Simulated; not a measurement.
# O6Cr3, r2SCAN: a self-consistent calculation at fixed positions

Program: an electronic-structure code (development build), plane waves with its own PAW datasets. The system is an isolated atom, molecule or cluster in a periodic box.

## Input

Lengths are in Å, energies in eV and positions fractional. Keys for the starting density, mixing and convergence are left out.

```yaml
crystal:
  lattice:
    - [14.202502, 0.0, 0.0]
    - [0.0, 14.202502, 0.0]
    - [0.0, 0.0, 14.202502]
  atoms:
    - { symbol: O, position: [0.5, 0.5, 0.5] }
    - { symbol: Cr, position: [0.638147935, 0.493340175, 0.493369131], spin: 3 }
    - { symbol: Cr, position: [0.493369131, 0.638118979, 0.493369131], spin: 3 }
    - { symbol: Cr, position: [0.493369131, 0.493340175, 0.638147935], spin: 3 }
    - { symbol: O, position: [0.64480776, 0.35519224, 0.486738262] }
    - { symbol: O, position: [0.631517066, 0.631459154, 0.5] }
    - { symbol: O, position: [0.64480776, 0.486709306, 0.355221196] }
    - { symbol: O, position: [0.355250152, 0.644749848, 0.486738262] }
    - { symbol: O, position: [0.5, 0.631459154, 0.631517066] }
kpoints:
  mp_grid: { grid: [1, 1, 1], shift: [0.0, 0.0, 0.0] }
magnetization:
  spin_polarized: true
scf:
  occupations: { method: fermi_dirac }
hamiltonian:
  pseudopotentials: { kind: paw }
  xc: r2scan
basis:
  ecutwfc: 500
```

## Result

- Free energy: -13546.4815 eV per cell, -1505.1646 eV per atom (its zero depends on the PAW datasets)
- Energy extrapolated to zero smearing: -13546.4579 eV per cell
- Valence electrons: 78
- k-points at the start of the run: 1
- Spin: collinear
- Total spin moment of the cell: about 6.0 μB

Electrons near each atom are the smooth valence density's integral over a sphere (radii in Å: O 0.95, Cr 1.40). The spheres may overlap, only waves up to 11 Å⁻¹ are summed, and the values aren't ionic charges. The spin moments are the program's own, from other spheres that don't overlap.

| Atom | Electrons | Spin moment, μB |
|---|---|---|
| O 1 | 5.65 | -0.16 |
| Cr 2 | 13.58 | 2.29 |
| Cr 3 | 13.54 | 2.29 |
| Cr 4 | 13.11 | 3.00 |
| O 5 | 5.33 | -0.86 |
| O 6 | 5.54 | -0.35 |
| O 7 | 5.30 | -0.92 |
| O 8 | 5.34 | -0.87 |
| O 9 | 5.55 | -0.21 |

Long-wave Fourier components of the smooth valence density, as its integral over the cell times exp(-iG·r), in electrons:

| h k l | d, Å | Re | Im |
|---|---|---|---|
| 0 0 1 | 14.203 | -67.5 | 7.63 |
| 0 1 0 | 14.203 | -63.1 | 17.6 |
| 1 0 0 | 14.203 | -62.7 | 18.4 |
| 0 1 1 | 10.043 | 50.7 | -22.7 |
| 0 1 -1 | 10.043 | 56.8 | -9.60 |
| 1 0 1 | 10.043 | 58.2 | -26.3 |
| 1 0 -1 | 10.043 | 49.1 | -6.43 |
| 1 1 0 | 10.043 | 56.4 | -32.9 |
| 1 -1 0 | 10.043 | 45.4 | -0.55 |
| 1 1 1 | 8.200 | -49.6 | 37.2 |
| 1 1 -1 | 8.200 | -46.4 | 21.7 |
| 1 -1 1 | 8.200 | -45.0 | 9.73 |
| 1 -1 -1 | 8.200 | -30.3 | -9.59 |
| 0 0 2 | 7.101 | 44.2 | -8.66 |

This state isn't known to be the ground state.
